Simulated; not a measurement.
# Nd2Ge6Cr2, PBE: a self-consistent calculation at fixed positions

Program: an electronic-structure code (development build), plane waves with its own PAW datasets. The cell is strained, with displaced atoms. It was generated, and needn't be a real material.

## Input

Lengths are in Å, energies in eV and positions fractional. Keys for the starting density, mixing and convergence are left out.

```yaml
crystal:
  lattice:
    - [6.174372, -0.200861, -0.114625]
    - [-3.261137, 5.300785, 0.077467]
    - [-0.106486, 0.02162, 5.641098]
  atoms:
    - { symbol: Nd, position: [0.271695, 0.65041, 0.733168] }
    - { symbol: Nd, position: [0.613017, 0.350359, 0.25495] }
    - { symbol: Ge, position: [0.177733, 0.361119, 0.224388] }
    - { symbol: Ge, position: [0.800908, 0.256895, 0.73156] }
    - { symbol: Ge, position: [0.626144, 0.820147, 0.227791] }
    - { symbol: Ge, position: [0.80919, 0.607001, 0.730977] }
    - { symbol: Ge, position: [0.16009, 0.786751, 0.237641] }
    - { symbol: Ge, position: [0.350375, 0.148451, 0.749471] }
    - { symbol: Cr, position: [0.999658, 0.045547, 0.013138] }
    - { symbol: Cr, position: [0.948805, 0.93013, 0.464117] }
kpoints:
  mp_grid: { grid: [4, 4, 3], shift: [0.0, 0.5, 0.5] }
magnetization:
  spin_polarized: false
scf:
  occupations: { method: fermi_dirac }
  lower_state_search: "off"
hamiltonian:
  pseudopotentials: { kind: paw }
  xc: pbe
basis:
  ecutwfc: 420
```

## Result

- Free energy: -47184.1835 eV per cell, -4718.4183 eV per atom (its zero depends on the PAW datasets)
- Energy extrapolated to zero smearing: -47183.6282 eV per cell
- Valence electrons: 140
- k-points at the start of the run: 24
- Spin: not polarised

Electrons near each atom are the smooth valence density's integral over a sphere (radii in Å: Nd 1.40, Ge 1.40, Cr 1.40). The spheres may overlap, only waves up to 11 Å⁻¹ are summed, and the values aren't ionic charges.

| Atom | Electrons |
|---|---|
| Nd 1 | 11.71 |
| Nd 2 | 11.68 |
| Ge 3 | 13.51 |
| Ge 4 | 13.38 |
| Ge 5 | 13.38 |
| Ge 6 | 13.52 |
| Ge 7 | 13.10 |
| Ge 8 | 13.15 |
| Cr 9 | 13.97 |
| Cr 10 | 13.91 |

Long-wave Fourier components of the smooth valence density, as its integral over the cell times exp(-iG·r), in electrons:

| h k l | d, Å | Re | Im |
|---|---|---|---|
| 0 0 1 | 5.638 | 0.47 | -3.73 |
| 1 -1 0 | 5.458 | 11.4 | -7.42 |
| 0 1 0 | 5.192 | 7.55 | 0.95 |
| 1 0 0 | 5.152 | 18.6 | 0.80 |
| 1 -1 -1 | 3.994 | -13.7 | 21.2 |
| 1 0 -1 | 3.858 | 8.51 | -6.39 |
| 1 -1 1 | 3.853 | 17.8 | -5.97 |
| 0 1 1 | 3.830 | 14.4 | -12.5 |
| 0 1 -1 | 3.808 | -9.82 | -1.14 |
| 1 0 1 | 3.751 | -7.75 | -6.17 |
| 1 -2 0 | 3.106 | 19.4 | 0.97 |
| 2 -1 0 | 3.080 | 14.7 | 6.37 |
| 1 1 0 | 2.936 | 8.94 | 2.21 |
| 0 0 2 | 2.819 | -49.3 | -9.83 |

This state isn't known to be the ground state.
